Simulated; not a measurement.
# Nb2H4Te4Pt2, r2SCAN: a self-consistent calculation at fixed positions

Program: an electronic-structure code (development build), plane waves with its own PAW datasets. The cell is a stack of two films. It was generated, and needn't be a real material.

## Input

Lengths are in Å, energies in eV and positions fractional. Keys for the starting density, mixing and convergence are left out.

```yaml
crystal:
  lattice:
    - [3.648741, 0.008108, -0.008303]
    - [-0.010938, -4.842813, -0.014891]
    - [-0.026622, 0.03539, 11.506534]
  atoms:
    - { symbol: Nb, position: [0.56388, 0.126722, 0.054548] }
    - { symbol: Nb, position: [0.086517, 0.612495, 0.168025] }
    - { symbol: H, position: [0.060286, 0.36142, 0.048006] }
    - { symbol: H, position: [0.575602, 0.896287, 0.178671] }
    - { symbol: H, position: [0.055327, 0.860579, 0.05046] }
    - { symbol: H, position: [0.555992, 0.408082, 0.17389] }
    - { symbol: Te, position: [0.525984, 0.159303, 0.5313] }
    - { symbol: Te, position: [0.015522, 0.138935, 0.890422] }
    - { symbol: Te, position: [0.49797, 0.634396, 0.297599] }
    - { symbol: Te, position: [0.002872, 0.62869, 0.64678] }
    - { symbol: Pt, position: [0.018471, 0.885034, 0.416412] }
    - { symbol: Pt, position: [0.487311, 0.885678, 0.777832] }
kpoints:
  mp_grid: { grid: [5, 4, 2], shift: [0.0, 0.0, 0.5] }
magnetization:
  spin_polarized: false
scf:
  occupations: { method: fermi_dirac, width: 0.0304 }
  lower_state_search: "off"
hamiltonian:
  pseudopotentials: { kind: paw }
  xc: r2scan
basis:
  ecutwfc: 500
```

## Result

- Free energy: -62236.1034 eV per cell, -5186.3420 eV per atom (its zero depends on the PAW datasets)
- Energy extrapolated to zero smearing: -62236.0943 eV per cell
- Valence electrons: 130
- k-points at the start of the run: 20
- Spin: not polarised

Electrons near each atom are the smooth valence density's integral over a sphere (radii in Å: Nb 1.40, H 0.66, Te 1.40, Pt 1.40). The spheres may overlap, only waves up to 11 Å⁻¹ are summed, and the values aren't ionic charges.

| Atom | Electrons |
|---|---|
| Nb 1 | 11.48 |
| Nb 2 | 12.12 |
| H 3 | 0.71 |
| H 4 | 0.73 |
| H 5 | 0.69 |
| H 6 | 0.76 |
| Te 7 | 14.13 |
| Te 8 | 14.48 |
| Te 9 | 15.02 |
| Te 10 | 14.09 |
| Pt 11 | 17.20 |
| Pt 12 | 17.15 |

Long-wave Fourier components of the smooth valence density, as its integral over the cell times exp(-iG·r), in electrons:

| h k l | d, Å | Re | Im |
|---|---|---|---|
| 0 0 1 | 11.506 | -8.51 | 1.48 |
| 0 0 2 | 5.753 | -3.53 | 3.24 |
| 0 1 0 | 4.843 | 19.2 | 17.0 |
| 0 1 -1 | 4.473 | -5.94 | -31.3 |
| 0 1 1 | 4.454 | 10.5 | 1.59 |
| 0 0 3 | 3.835 | -6.77 | -5.27 |
| 0 1 -2 | 3.716 | 19.8 | -51.4 |
| 0 1 2 | 3.694 | 16.7 | -8.86 |
| 1 0 0 | 3.649 | -0.37 | -3.20 |
| 1 0 -1 | 3.483 | 1.17 | -2.70 |
| 1 0 1 | 3.473 | -2.12 | 1.48 |
| 1 0 -2 | 3.088 | 6.62 | 1.57 |
| 1 0 2 | 3.075 | 9.76 | 8.36 |
| 0 1 -3 | 3.016 | -27.2 | 28.8 |

This state isn't known to be the ground state.
